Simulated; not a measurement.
# MnTi3O7, PBE +U: a self-consistent calculation at fixed positions

Program: an electronic-structure code (development build), plane waves with its own PAW datasets. The cell is a known structure type with other elements put in, at an estimated volume. It was generated, and needn't be a real material.

## Input

Lengths are in Å, energies in eV and positions fractional. Keys for the starting density, mixing and convergence are left out.

```yaml
crystal:
  lattice:
    - [0.0, 2.7424634, 0.0]
    - [4.98111937, -1.3712322, 3.00067409]
    - [4.98111937, 1.3712322, -3.00067409]
  atoms:
    - { symbol: Mn, position: [0.665, 0.665, 0.335] }
    - { symbol: Ti, position: [0.705, 0.205, 0.795] }
    - { symbol: Ti, position: [0.896, 0.1288, 0.3368] }
    - { symbol: Ti, position: [0.896, 0.6632, 0.8712] }
    - { symbol: O, position: [0.987, 0.987, 0.013] }
    - { symbol: O, position: [0.607, 0.9083, 0.6943] }
    - { symbol: O, position: [0.607, 0.3057, 0.0917] }
    - { symbol: O, position: [0.223, 0.874, 0.428] }
    - { symbol: O, position: [0.223, 0.572, 0.126] }
    - { symbol: O, position: [0.386, 0.271, 0.499] }
    - { symbol: O, position: [0.386, 0.501, 0.729] }
kpoints:
  mp_grid: { grid: [7, 4, 4], shift: [0.0, 0.0, 0.0] }
magnetization:
  spin_polarized: true
scf:
  occupations: { method: fermi_dirac, width: 0.1267 }
hamiltonian:
  pseudopotentials: { kind: paw }
  xc: pbe
  hubbard:
    projectors: atomic
    sites:
      - { species: Mn, l: d, u_eff: 4.15 }
      - { species: Ti, l: d, u_eff: 4.48 }
basis:
  ecutwfc: 420
```

## Result

- Free energy: -15357.9927 eV per cell, -1396.1812 eV per atom (its zero depends on the PAW datasets)
- Energy extrapolated to zero smearing: -15357.9865 eV per cell
- Valence electrons: 93
- k-points at the start of the run: 37
- Spin: collinear
- Total spin moment of the cell: about 5.0 μB

Electrons near each atom are the smooth valence density's integral over a sphere (radii in Å: Mn 1.40, Ti 1.40, O 0.95). The spheres may overlap, only waves up to 11 Å⁻¹ are summed, and the values aren't ionic charges. The spin moments are the program's own, from other spheres that don't overlap.

| Atom | Electrons | Spin moment, μB |
|---|---|---|
| Mn 1 | 15.27 | 3.78 |
| Ti 2 | 12.16 | 0.09 |
| Ti 3 | 12.86 | 0.08 |
| Ti 4 | 12.86 | 0.08 |
| O 5 | 5.90 | 0.00 |
| O 6 | 5.99 | -0.01 |
| O 7 | 5.99 | -0.01 |
| O 8 | 5.93 | 0.04 |
| O 9 | 5.93 | 0.04 |
| O 10 | 5.87 | 0.02 |
| O 11 | 5.87 | 0.02 |

Long-wave Fourier components of the smooth valence density, as its integral over the cell times exp(-iG·r), in electrons:

| h k l | d, Å | Re | Im |
|---|---|---|---|
| 0 0 1 | 5.141 | -1.26 | -2.25 |
| 0 1 0 | 5.141 | -1.26 | 2.25 |
| 0 1 1 | 4.981 | -1.81 | 0.00 |
| 0 1 -1 | 3.001 | -8.14 | -1.21 |
| 0 1 2 | 2.906 | -2.93 | 0.91 |
| 0 2 1 | 2.906 | -2.93 | -0.91 |
| 1 0 1 | 2.644 | 7.41 | 0.00 |
| 1 -1 0 | 2.644 | 7.41 | 0.00 |
| 0 0 2 | 2.570 | -7.99 | 14.8 |
| 0 2 0 | 2.570 | -7.99 | -14.8 |
| 1 0 0 | 2.494 | -3.57 | 13.5 |
| 1 -1 1 | 2.494 | -3.57 | -13.5 |
| 0 2 2 | 2.491 | 18.7 | 0.00 |
| 1 0 2 | 2.230 | -7.44 | -4.38 |

This state isn't known to be the ground state.
